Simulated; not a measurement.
# S6C2N4, r2SCAN: a self-consistent calculation at fixed positions

Program: an electronic-structure code (development build), plane waves with its own PAW datasets. The cell is a known structure type with other elements put in, at an estimated volume. It was generated, and needn't be a real material.

## Input

Lengths are in Å, energies in eV and positions fractional. Keys for the starting density, mixing and convergence are left out.

```yaml
crystal:
  lattice:
    - [3.782294, 4.583244, 0.0]
    - [3.782294, -4.583244, 0.0]
    - [3.060465, 0.0, -6.297179]
  atoms:
    - { symbol: S, position: [0.43921, 0.26627, 0.79148] }
    - { symbol: S, position: [0.26627, 0.43921, 0.29148] }
    - { symbol: C, position: [0.21939, 0.17341, 0.9832] }
    - { symbol: C, position: [0.17341, 0.21939, 0.4832] }
    - { symbol: S, position: [0.44613, 0.96119, 0.67191] }
    - { symbol: S, position: [0.96119, 0.44613, 0.17191] }
    - { symbol: "N", position: [0.60669, 0.83671, 0.8006] }
    - { symbol: "N", position: [0.83671, 0.60669, 0.3006] }
    - { symbol: S, position: [0.74182, 0.99412, 0.90207] }
    - { symbol: S, position: [0.99412, 0.74182, 0.40207] }
    - { symbol: "N", position: [0.67724, 0.24376, 0.8605] }
    - { symbol: "N", position: [0.24376, 0.67724, 0.3605] }
kpoints:
  mp_grid: { grid: [4, 4, 3], shift: [0.5, 0.5, 0.0] }
magnetization:
  spin_polarized: false
scf:
  occupations: { method: fermi_dirac }
  lower_state_search: "off"
hamiltonian:
  pseudopotentials: { kind: paw }
  xc: r2scan
basis:
  ecutwfc: 500
```

## Result

- Free energy: -7460.2629 eV per cell, -621.6886 eV per atom (its zero depends on the PAW datasets)
- Energy extrapolated to zero smearing: -7460.2398 eV per cell
- Valence electrons: 64
- k-points at the start of the run: 16
- Spin: not polarised

Electrons near each atom are the smooth valence density's integral over a sphere (radii in Å: S 1.32, C 1.06, N 1.02). The spheres may overlap, only waves up to 11 Å⁻¹ are summed, and the values aren't ionic charges.

| Atom | Electrons |
|---|---|
| S 1 | 6.73 |
| S 2 | 6.73 |
| C 3 | 3.98 |
| C 4 | 3.98 |
| S 5 | 5.78 |
| S 6 | 5.78 |
| N 7 | 5.29 |
| N 8 | 5.29 |
| S 9 | 6.58 |
| S 10 | 6.58 |
| N 11 | 5.30 |
| N 12 | 5.30 |

Long-wave Fourier components of the smooth valence density, as its integral over the cell times exp(-iG·r), in electrons:

| h k l | d, Å | Re | Im |
|---|---|---|---|
| 0 1 0 | 5.463 | -0.92 | -2.22 |
| 1 0 0 | 5.463 | -0.92 | -2.22 |
| 0 1 1 | 5.109 | 12.6 | 10.5 |
| 1 0 1 | 5.109 | -12.6 | -10.5 |
| 1 -1 0 | 4.583 | -4.89 | 0.00 |
| 1 -1 1 | 3.706 | -2.09 | 2.90 |
| 1 -1 -1 | 3.706 | 2.09 | 2.90 |
| 0 1 -1 | 3.555 | -2.75 | -23.6 |
| 1 0 -1 | 3.555 | 2.75 | 23.6 |
| 1 1 0 | 3.402 | -11.5 | 5.74 |
| 0 1 2 | 3.269 | 3.04 | -5.07 |
| 1 0 2 | 3.269 | 3.04 | -5.07 |
| 0 0 2 | 3.149 | -7.89 | 15.1 |
| 1 1 2 | 3.076 | -6.47 | 1.68 |

This state isn't known to be the ground state.
